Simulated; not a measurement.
# PtZrLuGa3, a composed functional: a self-consistent calculation at fixed positions

Program: an electronic-structure code (development build), plane waves with its own PAW datasets. The cell is a stack of two films. It was generated, and needn't be a real material.

## Input

Lengths are in Å, energies in eV and positions fractional. Keys for the starting density, mixing and convergence are left out.

```yaml
crystal:
  lattice:
    - [3.832974, 0.028527, -0.085121]
    - [0.028527, 3.663427, 0.078964]
    - [-0.187113, 0.173577, 8.012476]
  atoms:
    - { symbol: Pt, position: [0.239234, 0.131855, 0.089319] }
    - { symbol: Zr, position: [0.791265, 0.663628, 0.251264] }
    - { symbol: Lu, position: [0.10478, 0.531066, 0.832149] }
    - { symbol: Ga, position: [0.576473, 0.670896, 0.508202] }
    - { symbol: Ga, position: [0.581197, 0.105523, 0.803401] }
    - { symbol: Ga, position: [0.125362, 0.082551, 0.497183] }
kpoints:
  mp_grid: { grid: [5, 5, 3], shift: [0.5, 0.0, 0.0] }
magnetization:
  spin_polarized: false
scf:
  occupations: { method: fermi_dirac, width: 0.0786 }
  lower_state_search: "off"
hamiltonian:
  pseudopotentials: { kind: paw }
  xc: { exchange: { rpw86: 0.51, pbe: 0.49 }, correlation: lyp }
basis:
  ecutwfc: 420
```

## Result

- Free energy: -42903.1242 eV per cell, -7150.5207 eV per atom (its zero depends on the PAW datasets)
- Energy extrapolated to zero smearing: -42903.0840 eV per cell
- Valence electrons: 94
- k-points at the start of the run: 38
- Spin: not polarised

Electrons near each atom are the smooth valence density's integral over a sphere (radii in Å: Pt 1.40, Zr 1.40, Lu 1.40, Ga 1.40). The spheres may overlap, only waves up to 11 Å⁻¹ are summed, and the values aren't ionic charges.

| Atom | Electrons |
|---|---|
| Pt 1 | 17.10 |
| Zr 2 | 10.15 |
| Lu 3 | 23.32 |
| Ga 4 | 12.59 |
| Ga 5 | 12.44 |
| Ga 6 | 12.25 |

Long-wave Fourier components of the smooth valence density, as its integral over the cell times exp(-iG·r), in electrons:

| h k l | d, Å | Re | Im |
|---|---|---|---|
| 0 0 1 | 8.001 | 5.22 | 12.8 |
| 0 0 2 | 4.000 | 0.47 | 10.9 |
| 1 0 0 | 3.829 | 7.42 | -15.2 |
| 0 1 0 | 3.660 | -1.98 | -1.86 |
| 1 0 -1 | 3.518 | 1.76 | -14.1 |
| 1 0 1 | 3.394 | 11.9 | -10.1 |
| 0 1 1 | 3.385 | -0.15 | -21.2 |
| 0 1 -1 | 3.275 | -6.25 | -1.75 |
| 1 0 -2 | 2.832 | -0.66 | -17.0 |
| 0 1 2 | 2.761 | 6.77 | -16.8 |
| 1 0 2 | 2.705 | -5.70 | -2.96 |
| 1 1 0 | 2.668 | -22.9 | -5.28 |
| 0 0 3 | 2.667 | -41.1 | -8.80 |
| 0 1 -2 | 2.644 | 16.4 | 12.8 |

This state isn't known to be the ground state.
